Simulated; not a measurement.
# Yb4Ge4Ru2, PBE: a self-consistent calculation at fixed positions

Program: an electronic-structure code (development build), plane waves with its own PAW datasets. The cell is a known structure type with other elements put in, then strained and with its atoms displaced. It was generated, and needn't be a real material.

## Input

Lengths are in Å, energies in eV and positions fractional. Keys for the starting density, mixing and convergence are left out.

```yaml
crystal:
  lattice:
    - [-0.006144, 4.190209, 0.025926]
    - [5.203141, -2.102567, 0.060753]
    - [-0.745791, 2.040609, -9.064732]
  atoms:
    - { symbol: Yb, position: [0.195668, 0.244858, 0.866948] }
    - { symbol: Yb, position: [0.781773, 0.745476, 0.142212] }
    - { symbol: Ge, position: [0.382438, 0.242286, 0.556157] }
    - { symbol: Ge, position: [0.652678, 0.710316, 0.455242] }
    - { symbol: Ge, position: [0.478402, 0.845532, 0.869875] }
    - { symbol: Ge, position: [0.524821, 0.132946, 0.118774] }
    - { symbol: Ru, position: [0.269461, 0.91914, 0.349685] }
    - { symbol: Ru, position: [0.72343, 0.104039, 0.676107] }
    - { symbol: Yb, position: [0.031814, 0.682211, 0.655422] }
    - { symbol: Yb, position: [0.013224, 0.334811, 0.30684] }
kpoints:
  mp_grid: { grid: [5, 4, 2], shift: [0.0, 0.5, 0.0] }
magnetization:
  spin_polarized: false
scf:
  occupations: { method: fermi_dirac }
  lower_state_search: "off"
hamiltonian:
  pseudopotentials: { kind: paw }
  xc: pbe
basis:
  ecutwfc: 420
```

## Result

- Free energy: -84121.7990 eV per cell, -8412.1799 eV per atom (its zero depends on the PAW datasets)
- Energy extrapolated to zero smearing: -84121.5217 eV per cell
- Valence electrons: 184
- k-points at the start of the run: 20
- Spin: not polarised

Electrons near each atom are the smooth valence density's integral over a sphere (radii in Å: Yb 1.40, Ge 1.40, Ru 1.40). The spheres may overlap, only waves up to 11 Å⁻¹ are summed, and the values aren't ionic charges.

| Atom | Electrons |
|---|---|
| Yb 1 | 22.19 |
| Yb 2 | 22.15 |
| Ge 3 | 13.33 |
| Ge 4 | 13.23 |
| Ge 5 | 13.28 |
| Ge 6 | 13.22 |
| Ru 7 | 15.38 |
| Ru 8 | 15.43 |
| Yb 9 | 22.21 |
| Yb 10 | 22.18 |

Long-wave Fourier components of the smooth valence density, as its integral over the cell times exp(-iG·r), in electrons:

| h k l | d, Å | Re | Im |
|---|---|---|---|
| 0 0 1 | 9.066 | -13.2 | -0.46 |
| 0 1 0 | 5.177 | 16.1 | 0.03 |
| 0 1 -1 | 4.693 | 4.26 | -9.06 |
| 0 0 2 | 4.533 | -21.5 | -4.47 |
| 0 1 1 | 4.321 | 14.8 | -0.87 |
| 1 0 0 | 3.830 | 7.27 | -2.79 |
| 1 -1 1 | 3.822 | 11.7 | 5.89 |
| 1 -1 0 | 3.784 | 2.69 | -1.71 |
| 1 0 1 | 3.757 | 6.17 | -0.24 |
| 0 1 -2 | 3.584 | -21.7 | 4.15 |
| 1 0 -1 | 3.337 | -25.6 | 4.83 |
| 1 -1 2 | 3.308 | -15.9 | -5.15 |
| 0 1 2 | 3.259 | 20.4 | 6.30 |
| 1 -1 -1 | 3.235 | 11.2 | 13.7 |

This state isn't known to be the ground state.
